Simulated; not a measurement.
# B16Ni12Sc4, r2SCAN: a self-consistent calculation at fixed positions

Program: an electronic-structure code (development build), plane waves with its own PAW datasets. The cell is a slab in vacuum. It was generated, and needn't be a real material.

## Input

Lengths are in Å, energies in eV and positions fractional. Keys for the starting density, mixing and convergence are left out.

```yaml
crystal:
  lattice:
    - [2.786125, 0.0, 0.0]
    - [1.354567, 5.817374, 0.0]
    - [0.0, 0.0, 35.30036117]
  atoms:
    - { symbol: B, position: [0.466253, 0.733592, 0.44350968] }
    - { symbol: B, position: [0.30293, 0.771571, 0.72163004] }
    - { symbol: B, position: [0.286441, 0.29175, 0.31061665] }
    - { symbol: B, position: [0.108958, 0.343688, 0.58541388] }
    - { symbol: Ni, position: [0.163403, 0.616117, 0.35101347] }
    - { symbol: Ni, position: [0.883584, 0.636876, 0.61998199] }
    - { symbol: Ni, position: [0.590127, 0.429577, 0.48004968] }
    - { symbol: Ni, position: [0.40801, 0.481119, 0.75380341] }
    - { symbol: Ni, position: [0.693216, 0.406833, 0.4061649] }
    - { symbol: Ni, position: [0.503301, 0.482045, 0.67577793] }
    - { symbol: Ni, position: [0.164768, 0.600477, 0.27241509] }
    - { symbol: Ni, position: [0.962038, 0.643413, 0.54228558] }
    - { symbol: B, position: [0.214923, 0.289996, 0.44457192] }
    - { symbol: B, position: [0.010257, 0.34524, 0.72008527] }
    - { symbol: B, position: [0.594771, 0.746044, 0.31308641] }
    - { symbol: B, position: [0.359376, 0.789364, 0.58119133] }
    - { symbol: Sc, position: [0.495162, 0.005374, 0.24079074] }
    - { symbol: Sc, position: [0.258806, 0.044129, 0.51579768] }
    - { symbol: Sc, position: [0.413147, 0.000135, 0.37952696] }
    - { symbol: Sc, position: [0.177829, 0.044788, 0.64890725] }
    - { symbol: B, position: [0.948414, 0.748253, 0.48593891] }
    - { symbol: B, position: [0.769272, 0.775503, 0.75920926] }
    - { symbol: B, position: [0.768757, 0.329402, 0.34502449] }
    - { symbol: B, position: [0.590203, 0.360169, 0.62375355] }
    - { symbol: B, position: [0.852487, 0.283963, 0.26928462] }
    - { symbol: B, position: [0.620324, 0.353171, 0.54508015] }
    - { symbol: B, position: [0.024814, 0.735125, 0.40833713] }
    - { symbol: B, position: [0.822325, 0.765316, 0.68190587] }
    - { symbol: Ni, position: [0.838218, 0.996835, 0.44204419] }
    - { symbol: Ni, position: [0.702459, 0.05965, 0.72044247] }
    - { symbol: Ni, position: [0.881298, 0.057793, 0.30870274] }
    - { symbol: Ni, position: [0.709626, 0.093978, 0.57867724] }
kpoints:
  mp_grid: { grid: [7, 3, 1], shift: [0.0, 0.5, 0.0] }
magnetization:
  spin_polarized: false
scf:
  occupations: { method: fermi_dirac }
  lower_state_search: "off"
hamiltonian:
  pseudopotentials: { kind: paw }
  xc: r2scan
efield:
  axis: 3
  dipole_correction: true
  amplitude: 0.13
basis:
  ecutwfc: 500
```

## Result

- Free energy: -81208.5439 eV per cell, -2537.7670 eV per atom (its zero depends on the PAW datasets)
- Energy extrapolated to zero smearing: -81208.2799 eV per cell
- Valence electrons: 308
- k-points at the start of the run: 11
- Spin: not polarised

Electrons near each atom are the smooth valence density's integral over a sphere (radii in Å: B 1.15, Ni 1.38, Sc 1.40). The spheres may overlap, only waves up to 11 Å⁻¹ are summed, and the values aren't ionic charges.

| Atom | Electrons |
|---|---|
| B 1 | 3.12 |
| B 2 | 3.05 |
| B 3 | 3.27 |
| B 4 | 3.13 |
| Ni 5 | 18.19 |
| Ni 6 | 18.24 |
| Ni 7 | 18.06 |
| Ni 8 | 18.04 |
| Ni 9 | 18.08 |
| Ni 10 | 18.15 |
| Ni 11 | 17.74 |
| Ni 12 | 18.12 |
| B 13 | 2.95 |
| B 14 | 2.85 |
| B 15 | 2.73 |
| B 16 | 2.75 |
| Sc 17 | 9.66 |
| Sc 18 | 9.82 |
| Sc 19 | 9.91 |
| Sc 20 | 9.77 |
| B 21 | 2.83 |
| B 22 | 2.59 |
| B 23 | 2.99 |
| B 24 | 3.09 |
| B 25 | 2.90 |
| B 26 | 2.97 |
| B 27 | 3.18 |
| B 28 | 2.90 |
| Ni 29 | 18.51 |
| Ni 30 | 18.02 |
| Ni 31 | 18.63 |
| Ni 32 | 18.51 |

Long-wave Fourier components of the smooth valence density, as its integral over the cell times exp(-iG·r), in electrons:

| h k l | d, Å | Re | Im |
|---|---|---|---|
| 0 0 1 | 35.300 | -179 | 3.55 |
| 0 0 2 | 17.650 | -24.1 | 3.20 |
| 0 0 3 | 11.767 | 55.5 | -6.89 |
| 0 0 4 | 8.825 | 21.3 | -1.72 |
| 0 0 5 | 7.060 | -23.5 | 5.66 |
| 0 0 6 | 5.883 | -30.9 | 4.92 |
| 0 1 0 | 5.817 | -18.8 | 2.21 |
| 0 1 1 | 5.740 | 14.7 | -14.4 |
| 0 1 -1 | 5.740 | 3.75 | 14.0 |
| 0 1 2 | 5.525 | 8.81 | -3.66 |
| 0 1 -2 | 5.525 | 0.38 | -3.09 |
| 0 1 3 | 5.215 | -23.7 | 18.0 |
| 0 1 -3 | 5.215 | 13.4 | -6.43 |
| 0 0 7 | 5.043 | 29.0 | -10.1 |

This state isn't known to be the ground state.
